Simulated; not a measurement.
# Na2, a composed functional: a self-consistent calculation at fixed positions

Program: an electronic-structure code (development build), plane waves with its own PAW datasets. The cell is a known structure type with other elements put in, then strained and with its atoms displaced. It was generated, and needn't be a real material.

## Input

Lengths are in Å, energies in eV and positions fractional. Keys for the starting density, mixing and convergence are left out.

```yaml
crystal:
  lattice:
    - [3.0999, -0.05113, 0.031889]
    - [-1.59423, 2.778831, 0.013366]
    - [0.049944, 0.053007, 5.017038]
  atoms:
    - { symbol: Na, position: [0.367557, 0.712521, 0.377965] }
    - { symbol: Na, position: [0.677521, 0.313293, 0.819517] }
kpoints:
  mp_grid: { grid: [5, 4, 2], shift: [0, 0, 0] }
magnetization:
  spin_polarized: false
scf:
  occupations: { method: fermi_dirac }
hamiltonian:
  pseudopotentials: { kind: paw }
  xc:
    exchange: pbe
    correlation: pbe
    exx: { coeff: 0.257, omega: 0.175 }
basis:
  ecutwfc: 420
```

## Result

The hybrid ran on the mesh above. Its free energy and density were then corrected to a 7×6×4 mesh, by adding the change that a PBE run showed between the two meshes.

- Free energy: -2972.2200 eV per cell, -1486.1100 eV per atom (its zero depends on the PAW datasets)
- Valence electrons: 18
- k-points at the start of the run: 22
- Spin: not polarised

Electrons near each atom are the smooth valence density's integral over a sphere (radii in Å: Na 1.40). The spheres may overlap, only waves up to 11 Å⁻¹ are summed, and the values aren't ionic charges.

| Atom | Electrons |
|---|---|
| Na 1 | 8.43 |
| Na 2 | 8.43 |

Long-wave Fourier components of the smooth valence density, as its integral over the cell times exp(-iG·r), in electrons:

| h k l | d, Å | Re | Im |
|---|---|---|---|
| 0 0 1 | 5.015 | -2.33 | 1.67 |
| 0 1 0 | 2.752 | -3.94 | 0.32 |
| 1 -1 0 | 2.739 | -7.74 | 0.47 |
| 1 0 0 | 2.663 | -6.97 | 1.00 |
| 0 0 2 | 2.508 | -3.69 | 10.8 |
| 0 1 1 | 2.435 | 9.11 | -7.70 |
| 1 -1 1 | 2.411 | 8.28 | -6.71 |
| 1 -1 -1 | 2.396 | -6.75 | -4.23 |
| 0 1 -1 | 2.391 | -8.99 | -5.38 |
| 1 0 1 | 2.380 | -6.13 | 5.84 |
| 1 0 -1 | 2.325 | 9.55 | 4.96 |
| 0 1 2 | 1.874 | -0.12 | 0.49 |
| 1 -1 2 | 1.856 | 0.77 | -2.78 |
| 1 0 2 | 1.852 | 1.54 | -8.10 |

This state isn't known to be the ground state.
